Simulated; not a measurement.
# Cr8Cl3N4, PBE: a self-consistent calculation at fixed positions

Program: an electronic-structure code (development build), plane waves with its own PAW datasets. The cell is a known structure type with other elements put in, then strained and with its atoms displaced. It was generated, and needn't be a real material.

## Input

Lengths are in Å, energies in eV and positions fractional. Keys for the starting density, mixing and convergence are left out.

```yaml
crystal:
  lattice:
    - [3.515672, 0.02437, 0.006537]
    - [-1.736731, 2.977122, -0.015012]
    - [0.023308, -2.070404, 19.586858]
  atoms:
    - { symbol: Cr, position: [0.695948, 0.358477, 0.060443] }
    - { symbol: Cr, position: [0.241563, 0.457889, 0.680682] }
    - { symbol: Cl, position: [0.197618, 0.400506, 0.571809] }
    - { symbol: Cr, position: [0.90515, 0.860869, 0.804333] }
    - { symbol: Cr, position: [0.049135, 0.08811, 0.186714] }
    - { symbol: "N", position: [0.736342, 0.437368, 0.159711] }
    - { symbol: Cr, position: [0.842097, 0.716228, 0.549239] }
    - { symbol: Cl, position: [0.810791, 0.621358, 0.433829] }
    - { symbol: Cr, position: [0.292391, 0.606284, 0.94161] }
    - { symbol: "N", position: [0.300012, 0.570573, 0.840055] }
    - { symbol: Cr, position: [0.141222, 0.359411, 0.454562] }
    - { symbol: "N", position: [0.110749, 0.225142, 0.299118] }
    - { symbol: Cl, position: [0.010534, 0.994321, 0.001796] }
    - { symbol: "N", position: [0.898083, 0.827128, 0.703535] }
    - { symbol: Cr, position: [0.733807, 0.516974, 0.319785] }
kpoints:
  mp_grid: { grid: [6, 6, 1], shift: [0.5, 0.0, 0.0] }
magnetization:
  spin_polarized: false
scf:
  occupations: { method: gaussian, width: 0.0718 }
  lower_state_search: "off"
hamiltonian:
  pseudopotentials: { kind: paw }
  xc: pbe
basis:
  ecutwfc: 420
```

## Result

- Free energy: -31786.1242 eV per cell, -2119.0749 eV per atom (its zero depends on the PAW datasets)
- Energy extrapolated to zero smearing: -31786.0908 eV per cell
- Valence electrons: 153
- k-points at the start of the run: 18
- Spin: not polarised

Electrons near each atom are the smooth valence density's integral over a sphere (radii in Å: Cr 1.40, Cl 1.28, N 1.02). The spheres may overlap, only waves up to 11 Å⁻¹ are summed, and the values aren't ionic charges.

| Atom | Electrons |
|---|---|
| Cr 1 | 13.66 |
| Cr 2 | 13.69 |
| Cl 3 | 7.16 |
| Cr 4 | 13.41 |
| Cr 5 | 13.35 |
| N 6 | 4.82 |
| Cr 7 | 14.60 |
| Cl 8 | 7.27 |
| Cr 9 | 13.55 |
| N 10 | 4.74 |
| Cr 11 | 14.73 |
| N 12 | 4.76 |
| Cl 13 | 6.68 |
| N 14 | 4.83 |
| Cr 15 | 13.59 |

Long-wave Fourier components of the smooth valence density, as its integral over the cell times exp(-iG·r), in electrons:

| h k l | d, Å | Re | Im |
|---|---|---|---|
| 0 0 1 | 19.578 | -5.63 | 0.62 |
| 0 0 2 | 9.789 | 7.76 | -2.16 |
| 0 0 3 | 6.526 | -2.19 | -1.89 |
| 0 0 4 | 4.895 | 9.73 | -0.44 |
| 0 0 5 | 3.916 | -1.28 | 2.97 |
| 0 0 6 | 3.263 | 18.3 | 3.02 |
| 1 0 0 | 3.045 | 31.9 | 2.49 |
| 1 0 -1 | 3.033 | -26.7 | -0.11 |
| 1 -1 0 | 3.007 | 31.7 | 3.59 |
| 1 -1 1 | 2.998 | -30.6 | 0.62 |
| 0 1 -1 | 2.986 | 36.6 | -2.08 |
| 1 0 1 | 2.985 | 4.82 | -0.19 |
| 0 1 0 | 2.971 | -31.5 | 1.54 |
| 1 0 -2 | 2.952 | -10.1 | 0.46 |

This state isn't known to be the ground state.
